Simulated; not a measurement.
# O, a composed functional: a self-consistent calculation at fixed positions

Program: an electronic-structure code (development build), plane waves with its own PAW datasets. The system is an isolated atom, molecule or cluster in a periodic box.

## Input

Lengths are in Å, energies in eV and positions fractional. Keys for the starting density, mixing and convergence are left out.

```yaml
crystal:
  lattice:
    - [10.474801, 0.0, 0.0]
    - [0.0, 11.098572, 0.0]
    - [0.0, 0.0, 10.340668]
  atoms:
    - { symbol: O, position: [0.231513, 0.312108, 0.791866] }
kpoints:
  mp_grid: { grid: [1, 1, 1], shift: [0.0, 0.0, 0.0] }
magnetization:
  spin_polarized: false
scf:
  occupations: { method: gaussian, width: 0.1515 }
  lower_state_search: "off"
hamiltonian:
  pseudopotentials: { kind: paw }
  xc: { exchange: pbe, correlation: pbe }
basis:
  ecutwfc: 420
```

## Result

- Free energy: -560.1913 eV per cell, -560.1913 eV per atom (its zero depends on the PAW datasets)
- Energy extrapolated to zero smearing: -560.0744 eV per cell
- Valence electrons: 6
- k-points at the start of the run: 1
- Spin: not polarised

Electrons near each atom are the smooth valence density's integral over a sphere (radii in Å: O 0.95). The spheres may overlap, only waves up to 11 Å⁻¹ are summed, and the values aren't ionic charges.

| Atom | Electrons |
|---|---|
| O 1 | 5.00 |

Long-wave Fourier components of the smooth valence density, as its integral over the cell times exp(-iG·r), in electrons:

| h k l | d, Å | Re | Im |
|---|---|---|---|
| 0 1 0 | 11.099 | -2.22 | -5.39 |
| 1 0 0 | 10.475 | 0.67 | -5.77 |
| 0 0 1 | 10.341 | 1.51 | 5.60 |
| 1 1 0 | 7.618 | -5.44 | 1.53 |
| 1 -1 0 | 7.618 | 4.94 | 2.74 |
| 0 1 1 | 7.566 | 4.48 | -3.43 |
| 0 1 -1 | 7.566 | -5.59 | 0.71 |
| 1 0 1 | 7.359 | 5.56 | -0.82 |
| 1 0 -1 | 7.359 | -5.22 | -2.08 |
| 1 1 1 | 6.133 | -2.80 | -4.70 |
| 1 1 -1 | 6.133 | 0.06 | 5.46 |
| 1 -1 1 | 6.133 | -1.32 | 5.30 |
| 1 -1 -1 | 6.133 | 3.80 | -3.93 |
| 0 2 0 | 5.549 | -3.81 | 3.77 |

This state isn't known to be the ground state.
